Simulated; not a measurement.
# Ba3P3Na3, PBE: a self-consistent calculation at fixed positions

Program: an electronic-structure code (development build), plane waves with its own PAW datasets. The cell is strained, with displaced atoms. It was generated, and needn't be a real material.

## Input

Lengths are in Å, energies in eV and positions fractional. Keys for the starting density, mixing and convergence are left out.

```yaml
crystal:
  lattice:
    - [3.966633, 6.883356, 0.027809]
    - [-4.010756, 6.90883, 0.006247]
    - [0.012698, 0.01158, 4.687355]
  atoms:
    - { symbol: Ba, position: [0.592944, 0.391073, 0.476852] }
    - { symbol: Ba, position: [0.403772, 0.994963, 0.474771] }
    - { symbol: Ba, position: [0.979346, 0.582019, 0.488904] }
    - { symbol: P, position: [0.31795, 0.337284, 0.011061] }
    - { symbol: P, position: [0.673714, 0.673338, 0.995124] }
    - { symbol: Na, position: [0.252349, 0.762738, 0.991361] }
    - { symbol: Na, position: [0.753392, 0.997025, 0.993251] }
    - { symbol: Na, position: [0.007301, 0.230653, 0.010211] }
    - { symbol: P, position: [0.004196, 0.996414, 0.498778] }
kpoints:
  mp_grid: { grid: [3, 3, 4], shift: [0.0, 0.5, 0.5] }
magnetization:
  spin_polarized: false
scf:
  occupations: { method: fermi_dirac }
  lower_state_search: "off"
hamiltonian:
  pseudopotentials: { kind: paw }
  xc: pbe
basis:
  ecutwfc: 420
```

## Result

- Free energy: -24581.9972 eV per cell, -2731.3330 eV per atom (its zero depends on the PAW datasets)
- Energy extrapolated to zero smearing: -24581.9970 eV per cell
- Valence electrons: 72
- k-points at the start of the run: 18
- Spin: not polarised

Electrons near each atom are the smooth valence density's integral over a sphere (radii in Å: Ba 1.40, P 1.39, Na 1.40). The spheres may overlap, only waves up to 11 Å⁻¹ are summed, and the values aren't ionic charges.

| Atom | Electrons |
|---|---|
| Ba 1 | 7.37 |
| Ba 2 | 7.39 |
| Ba 3 | 7.39 |
| P 4 | 4.33 |
| P 5 | 4.37 |
| Na 6 | 8.30 |
| Na 7 | 8.32 |
| Na 8 | 8.33 |
| P 9 | 4.33 |

Long-wave Fourier components of the smooth valence density, as the integral over the cell of the density times exp(-iG·r), in electrons:

| h k l | d, Å | Re | Im |
|---|---|---|---|
| 0 1 0 | 6.925 | 4.92 | -0.41 |
| 1 1 0 | 6.896 | 2.48 | -1.66 |
| 1 0 0 | 6.886 | 3.64 | 0.26 |
| 0 0 1 | 4.687 | 8.52 | -2.19 |
| 1 2 0 | 3.994 | -1.38 | 1.98 |
| 1 -1 0 | 3.989 | -3.62 | 3.44 |
| 2 1 0 | 3.972 | -6.73 | -5.83 |
| 1 0 1 | 3.888 | 4.85 | -0.39 |
| 0 1 -1 | 3.886 | 7.56 | 0.33 |
| 1 1 1 | 3.885 | 4.50 | 0.59 |
| 0 1 1 | 3.878 | 4.81 | 1.14 |
| 1 1 -1 | 3.868 | 6.02 | -0.69 |
| 1 0 -1 | 3.862 | 5.29 | -1.33 |
| 0 2 0 | 3.462 | 0.62 | 0.71 |

This state isn't known to be the ground state.
